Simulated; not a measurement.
# Co2La2, PBEsol with spin-orbit coupling: a self-consistent calculation at fixed positions

Program: an electronic-structure code (development build), plane waves with its own PAW datasets. The cell is a known structure type with other elements put in, at an estimated volume. It was generated, and needn't be a real material.

## Input

Lengths are in Å, energies in eV and positions fractional. Keys for the starting density, mixing and convergence are left out.

```yaml
crystal:
  lattice:
    - [2.64313574, 2.64313574, 5.28627149]
    - [-2.64313574, 2.64313574, 0.0]
    - [2.64313574, 2.64313574, 0.0]
  atoms:
    - { symbol: Co, position: [0.0, 0.0, 0.0], spin: 3, spin_axis: [0.70711, 0.70711, 0.0] }
    - { symbol: Co, position: [0.5, 0.5, 0.0], spin: 3, spin_axis: [0.70711, 0.70711, 0.0] }
    - { symbol: La, position: [0.0, 0.5, 0.5] }
    - { symbol: La, position: [0.5, 0.0, 0.5] }
kpoints:
  mp_grid: { grid: [4, 5, 6], shift: [0.0, 0.0, 0.0] }
magnetization:
  noncollinear: true
  spin_orbit: true
scf:
  occupations: { method: fermi_dirac }
hamiltonian:
  pseudopotentials: { kind: paw_fr }
  xc: pbesol
basis:
  ecutwfc: 420
```

## Result

- Free energy: -22518.3106 eV per cell, -5629.5777 eV per atom (its zero depends on the PAW datasets)
- Energy extrapolated to zero smearing: -22518.2714 eV per cell
- Valence electrons: 56
- k-points at the start of the run: 42
- Spin: spinor wavefunctions, with every site's spin moment under 0.01 μB

Electrons near each atom are the smooth valence density's integral over a sphere (radii in Å: Co 1.39, La 1.40). The spheres may overlap, only waves up to 11 Å⁻¹ are summed, and the values aren't ionic charges.

| Atom | Electrons |
|---|---|
| Co 1 | 17.10 |
| Co 2 | 17.10 |
| La 3 | 8.67 |
| La 4 | 8.67 |

Long-wave Fourier components of the smooth valence density, as its integral over the cell times exp(-iG·r), in electrons:

| h k l | d, Å | Re | Im |
|---|---|---|---|
| 0 0 1 | 3.052 | 17.3 | 0.00 |
| 1 1 0 | 3.052 | 17.3 | 0.00 |
| 1 -1 0 | 3.052 | 17.3 | 0.00 |
| 2 0 1 | 3.052 | 17.3 | 0.00 |
| 2 0 0 | 2.643 | 29.9 | 0.00 |
| 1 1 1 | 2.643 | 29.9 | 0.00 |
| 1 -1 1 | 2.643 | 29.9 | 0.00 |
| 1 1 -1 | 1.869 | 20.1 | 0.00 |
| 1 -1 -1 | 1.869 | 20.1 | 0.00 |
| 3 1 1 | 1.869 | 20.1 | 0.00 |
| 3 -1 1 | 1.869 | 20.1 | 0.00 |
| 0 2 0 | 1.869 | 20.0 | 0.00 |
| 2 0 2 | 1.869 | 20.0 | 0.00 |
| 2 0 -1 | 1.594 | 14.6 | 0.00 |

This state isn't known to be the ground state.
